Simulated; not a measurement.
# Cl8Ag2Au2, r2SCAN: a self-consistent calculation at fixed positions

Program: an electronic-structure code (development build), plane waves with its own PAW datasets. The cell is disordered. It was generated, and needn't be a real material.

## Input

Lengths are in Å, energies in eV and positions fractional. Keys for the starting density, mixing and convergence are left out.

```yaml
crystal:
  lattice:
    - [7.584368, 0.654107, -0.060088]
    - [1.130516, 6.966765, 0.406357]
    - [-0.337041, 1.051982, 6.159129]
  atoms:
    - { symbol: Cl, position: [0.454775, 0.97888, 0.64479] }
    - { symbol: Cl, position: [0.005003, 0.275633, 0.775664] }
    - { symbol: Cl, position: [0.6965, 0.305272, 0.493843] }
    - { symbol: Cl, position: [0.258307, 0.925518, 0.011953] }
    - { symbol: Cl, position: [0.394245, 0.208412, 0.173435] }
    - { symbol: Cl, position: [0.746855, 0.16086, 0.0447] }
    - { symbol: Cl, position: [0.436462, 0.677176, 0.413624] }
    - { symbol: Cl, position: [0.79419, 0.759432, 0.562768] }
    - { symbol: Ag, position: [0.066636, 0.019557, 0.422495] }
    - { symbol: Ag, position: [0.07842, 0.516141, 0.312863] }
    - { symbol: Au, position: [0.663508, 0.619255, 0.029988] }
    - { symbol: Au, position: [0.222172, 0.580962, 0.805569] }
kpoints:
  mp_grid: { grid: [3, 3, 3], shift: [0.5, 0.5, 0.5] }
magnetization:
  spin_polarized: false
scf:
  occupations: { method: cold, width: 0.0424 }
  lower_state_search: "off"
hamiltonian:
  pseudopotentials: { kind: paw }
  xc: r2scan
basis:
  ecutwfc: 500
```

## Result

- Free energy: -50197.3116 eV per cell, -4183.1093 eV per atom (its zero depends on the PAW datasets)
- Energy extrapolated to zero smearing: -50197.3107 eV per cell
- Valence electrons: 132
- k-points at the start of the run: 14
- Spin: not polarised

Electrons near each atom are the smooth valence density's integral over a sphere (radii in Å: Cl 1.28, Ag 1.40, Au 1.40). The spheres may overlap, only waves up to 11 Å⁻¹ are summed, and the values aren't ionic charges.

| Atom | Electrons |
|---|---|
| Cl 1 | 5.99 |
| Cl 2 | 5.98 |
| Cl 3 | 5.97 |
| Cl 4 | 5.98 |
| Cl 5 | 6.00 |
| Cl 6 | 5.98 |
| Cl 7 | 6.00 |
| Cl 8 | 6.02 |
| Ag 9 | 17.66 |
| Ag 10 | 17.66 |
| Au 11 | 17.41 |
| Au 12 | 17.45 |

Long-wave Fourier components of the smooth valence density, as its integral over the cell times exp(-iG·r), in electrons:

| h k l | d, Å | Re | Im |
|---|---|---|---|
| 1 0 0 | 7.343 | 14.2 | -13.8 |
| 0 1 0 | 6.669 | -16.4 | 11.8 |
| 0 0 1 | 6.080 | -4.26 | -8.76 |
| 1 1 0 | 5.734 | 3.34 | -8.26 |
| 0 1 1 | 5.125 | -21.1 | 3.37 |
| 1 0 -1 | 4.944 | -22.5 | 15.1 |
| 1 0 1 | 4.460 | -15.1 | -0.01 |
| 1 1 1 | 4.441 | -9.56 | -0.18 |
| 1 -1 0 | 4.401 | -3.74 | 7.34 |
| 0 1 -1 | 4.049 | -9.63 | 5.31 |
| 1 -1 -1 | 3.998 | 12.3 | 6.91 |
| 1 1 -1 | 3.945 | -0.45 | -8.62 |
| 2 0 0 | 3.672 | -5.52 | -29.7 |
| 2 1 0 | 3.641 | 19.8 | 5.86 |

This state isn't known to be the ground state.
